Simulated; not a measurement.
# Se4Al2Mg, PBE: a self-consistent calculation at fixed positions

Program: an electronic-structure code (development build), plane waves with its own PAW datasets. The cell is a known structure type with other elements put in, at an estimated volume. It was generated, and needn't be a real material. It carries a charge of -2 e.

## Input

Lengths are in Å, energies in eV and positions fractional. Keys for the starting density, mixing and convergence are left out.

```yaml
crystal:
  lattice:
    - [0.0, 5.647097, 0.0]
    - [5.647097, 0.0, 0.0]
    - [2.823549, 2.823549, -5.247172]
  atoms:
    - { symbol: Se, position: [0.405, 0.405, 0.73] }
    - { symbol: Se, position: [0.595, 0.135, 0.27] }
    - { symbol: Se, position: [0.865, 0.865, 0.73] }
    - { symbol: Se, position: [0.135, 0.595, 0.27] }
    - { symbol: Al, position: [0.75, 0.25, 0.5] }
    - { symbol: Al, position: [0.5, 0.5, 0.0] }
    - { symbol: Mg, position: [0.0, 0.0, 0.0] }
kpoints:
  mp_grid: { grid: [4, 4, 4], shift: [0.0, 0.0, 0.5] }
magnetization:
  spin_polarized: false
scf:
  occupations: { method: fermi_dirac, width: 0.024 }
  lower_state_search: "off"
hamiltonian:
  pseudopotentials: { kind: paw }
  xc: pbe
total_charge: -2
basis:
  ecutwfc: 420
```

## Result

- Free energy: -24863.5823 eV per cell, -3551.9403 eV per atom (its zero depends on the PAW datasets)
- Energy extrapolated to zero smearing: -24863.5766 eV per cell
- Valence electrons: 82
- k-points at the start of the run: 12
- Spin: not polarised

Electrons near each atom are the smooth valence density's integral over a sphere (radii in Å: Se 1.40, Al 1.40, Mg 1.40). The spheres may overlap, only waves up to 11 Å⁻¹ are summed, and the values aren't ionic charges.

| Atom | Electrons |
|---|---|
| Se 1 | 15.34 |
| Se 2 | 15.34 |
| Se 3 | 15.34 |
| Se 4 | 15.34 |
| Al 5 | 2.60 |
| Al 6 | 2.69 |
| Mg 7 | 9.15 |

Long-wave Fourier components of the smooth valence density, as the integral over the cell of the density times exp(-iG·r), in electrons:

| h k l | d, Å | Re | Im |
|---|---|---|---|
| 0 0 1 | 5.247 | 1.60 | 0.00 |
| 0 1 0 | 4.973 | 2.31 | -1.59 |
| 0 1 1 | 4.973 | 2.31 | 1.59 |
| 1 0 0 | 4.973 | 2.31 | 1.59 |
| 1 0 1 | 4.973 | 2.31 | -1.59 |
| 1 1 1 | 3.993 | 8.69 | 0.00 |
| 1 -1 0 | 3.993 | 8.69 | 0.00 |
| 1 1 0 | 3.178 | 8.39 | 44.2 |
| 1 -1 1 | 3.178 | 8.39 | 44.2 |
| 1 -1 -1 | 3.178 | 8.39 | -44.2 |
| 1 1 2 | 3.178 | 8.39 | -44.2 |
| 0 1 2 | 2.974 | 11.1 | -0.36 |
| 0 1 -1 | 2.974 | 11.1 | 0.36 |
| 1 0 2 | 2.974 | 11.1 | 0.36 |

This state isn't known to be the ground state.
